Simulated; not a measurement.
# Pd8Sb8Te7, a composed functional: a self-consistent calculation at fixed positions

Program: an electronic-structure code (development build), plane waves with its own PAW datasets. The cell is a crystal's, with a point defect. It was generated, and needn't be a real material.

## Input

Lengths are in Å, energies in eV and positions fractional. Keys for the starting density, mixing and convergence are left out.

```yaml
crystal:
  lattice:
    - [13.210796, -0.147549, 0.132395]
    - [-0.073775, 6.555464, 0.103474]
    - [0.066197, 0.103474, 6.664771]
  atoms:
    - { symbol: Pd, position: [0.488894, 0.004892, 0.026231] }
    - { symbol: Pd, position: [0.99165, 0.008277, 0.038006] }
    - { symbol: Pd, position: [0.246219, 0.961357, 0.507388] }
    - { symbol: Pd, position: [0.757759, 0.015059, 0.491431] }
    - { symbol: Pd, position: [0.249784, 0.502205, 0.016512] }
    - { symbol: Pd, position: [0.749537, 0.516873, 0.003518] }
    - { symbol: Pd, position: [0.001565, 0.507949, 0.508537] }
    - { symbol: Pd, position: [0.515032, 0.498574, 0.50557] }
    - { symbol: Sb, position: [0.29762, 0.596454, 0.584887] }
    - { symbol: Sb, position: [0.81663, 0.612183, 0.617785] }
    - { symbol: Sb, position: [0.427781, 0.364615, 0.150679] }
    - { symbol: Sb, position: [0.934432, 0.367472, 0.100613] }
    - { symbol: Sb, position: [0.052565, 0.866283, 0.369497] }
    - { symbol: Sb, position: [0.565741, 0.880272, 0.430343] }
    - { symbol: Sb, position: [0.178977, 0.108838, 0.829543] }
    - { symbol: Sb, position: [0.681711, 0.101151, 0.88784] }
    - { symbol: Te, position: [0.194496, 0.385213, 0.350053] }
    - { symbol: Te, position: [0.692045, 0.382443, 0.361092] }
    - { symbol: Te, position: [0.054168, 0.636372, 0.878118] }
    - { symbol: Te, position: [0.552118, 0.620566, 0.868189] }
    - { symbol: Te, position: [0.952992, 0.085425, 0.626718] }
    - { symbol: Te, position: [0.305389, 0.862008, 0.129284] }
    - { symbol: Te, position: [0.807135, 0.90826, 0.106777] }
kpoints:
  mp_grid: { grid: [2, 3, 3], shift: [0.5, 0.0, 0.0] }
magnetization:
  spin_polarized: false
scf:
  occupations: { method: fermi_dirac, width: 0.0246 }
  lower_state_search: "off"
hamiltonian:
  pseudopotentials: { kind: paw }
  xc: { exchange: r2scan, correlation: pbe }
basis:
  ecutwfc: 500
```

## Result

- Free energy: -156835.4024 eV per cell, -6818.9305 eV per atom (its zero depends on the PAW datasets)
- Energy extrapolated to zero smearing: -156835.3882 eV per cell
- Valence electrons: 376
- k-points at the start of the run: 9
- Spin: not polarised

Electrons near each atom are the smooth valence density's integral over a sphere (radii in Å: Pd 1.40, Sb 1.40, Te 1.40). The spheres may overlap, only waves up to 11 Å⁻¹ are summed, and the values aren't ionic charges.

| Atom | Electrons |
|---|---|
| Pd 1 | 17.26 |
| Pd 2 | 17.56 |
| Pd 3 | 17.40 |
| Pd 4 | 17.32 |
| Pd 5 | 17.46 |
| Pd 6 | 17.33 |
| Pd 7 | 17.35 |
| Pd 8 | 17.34 |
| Sb 9 | 13.17 |
| Sb 10 | 13.02 |
| Sb 11 | 13.02 |
| Sb 12 | 13.10 |
| Sb 13 | 13.21 |
| Sb 14 | 12.94 |
| Sb 15 | 13.00 |
| Sb 16 | 13.09 |
| Te 17 | 14.32 |
| Te 18 | 14.16 |
| Te 19 | 14.15 |
| Te 20 | 14.09 |
| Te 21 | 14.20 |
| Te 22 | 14.14 |
| Te 23 | 14.28 |

Long-wave Fourier components of the smooth valence density, as the integral over the cell of the density times exp(-iG·r), in electrons:

| h k l | d, Å | Re | Im |
|---|---|---|---|
| 1 0 0 | 13.206 | 18.5 | 5.38 |
| 0 0 1 | 6.661 | 5.18 | -16.2 |
| 2 0 0 | 6.603 | -9.48 | -9.15 |
| 0 1 0 | 6.552 | -7.01 | 15.4 |
| 1 0 1 | 5.997 | -12.1 | 9.80 |
| 1 -1 0 | 5.923 | 5.18 | 11.5 |
| 1 0 -1 | 5.899 | -0.04 | -9.50 |
| 1 1 0 | 5.816 | 20.0 | 3.26 |
| 0 1 1 | 4.747 | -2.67 | -11.7 |
| 2 0 1 | 4.738 | 18.6 | 18.2 |
| 2 -1 0 | 4.705 | 2.01 | -4.60 |
| 2 0 -1 | 4.642 | -7.76 | 9.61 |
| 0 1 -1 | 4.599 | 18.6 | -5.20 |
| 2 1 0 | 4.598 | -2.38 | 3.36 |

This state isn't known to be the ground state.
